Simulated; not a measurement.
# As2ZnMnRb2, r2SCAN: a self-consistent calculation at fixed positions

Program: an electronic-structure code (development build), plane waves with its own PAW datasets. The cell is a crystal's, with a point defect. It was generated, and needn't be a real material.

## Input

Lengths are in Å, energies in eV and positions fractional. Keys for the starting density, mixing and convergence are left out.

```yaml
crystal:
  lattice:
    - [4.408025, 0.003269, 0.009232]
    - [0.003269, 4.324873, -0.033182]
    - [0.01692, -0.060814, 7.987463]
  atoms:
    - { symbol: As, position: [0.021372, 0.509556, 0.207493] }
    - { symbol: As, position: [0.474992, 0.97731, 0.781807] }
    - { symbol: Zn, position: [0.001928, 0.96416, 0.011743] }
    - { symbol: Mn, position: [0.549677, 0.522264, 0.978466] }
    - { symbol: Rb, position: [0.976573, 0.478533, 0.654453] }
    - { symbol: Rb, position: [0.482175, 0.950897, 0.405087] }
kpoints:
  mp_grid: { grid: [4, 4, 3], shift: [0.0, 0.0, 0.0] }
magnetization:
  spin_polarized: false
scf:
  occupations: { method: gaussian, width: 0.2682 }
  lower_state_search: "off"
hamiltonian:
  pseudopotentials: { kind: paw }
  xc: r2scan
basis:
  ecutwfc: 500
```

## Result

- Free energy: -23513.4673 eV per cell, -3918.9112 eV per atom (its zero depends on the PAW datasets)
- Energy extrapolated to zero smearing: -23513.3595 eV per cell
- Valence electrons: 75
- k-points at the start of the run: 26
- Spin: not polarised

Electrons near each atom are the smooth valence density's integral over a sphere (radii in Å: As 1.40, Zn 1.40, Mn 1.40, Rb 1.40). The spheres may overlap, only waves up to 11 Å⁻¹ are summed, and the values aren't ionic charges.

| Atom | Electrons |
|---|---|
| As 1 | 14.00 |
| As 2 | 14.10 |
| Zn 3 | 11.05 |
| Mn 4 | 14.05 |
| Rb 5 | 7.54 |
| Rb 6 | 7.52 |

Long-wave Fourier components of the smooth valence density, as its integral over the cell times exp(-iG·r), in electrons:

| h k l | d, Å | Re | Im |
|---|---|---|---|
| 0 0 1 | 7.987 | 21.0 | 3.35 |
| 1 0 0 | 4.408 | -1.91 | 0.33 |
| 0 1 0 | 4.324 | -2.90 | 7.43 |
| 0 0 2 | 3.993 | -0.28 | 0.33 |
| 1 0 1 | 3.866 | -0.72 | -14.5 |
| 1 0 -1 | 3.852 | 1.70 | 20.0 |
| 0 1 -1 | 3.827 | -4.88 | -9.69 |
| 0 1 1 | 3.779 | -3.84 | 16.2 |
| 1 1 0 | 3.089 | -10.2 | -6.83 |
| 1 -1 0 | 3.085 | -10.4 | -2.42 |
| 1 0 2 | 2.966 | -3.41 | -15.0 |
| 0 1 -2 | 2.956 | 2.63 | -10.2 |
| 1 0 -2 | 2.953 | -3.52 | 25.3 |
| 0 1 2 | 2.912 | -1.43 | 14.2 |

This state isn't known to be the ground state.
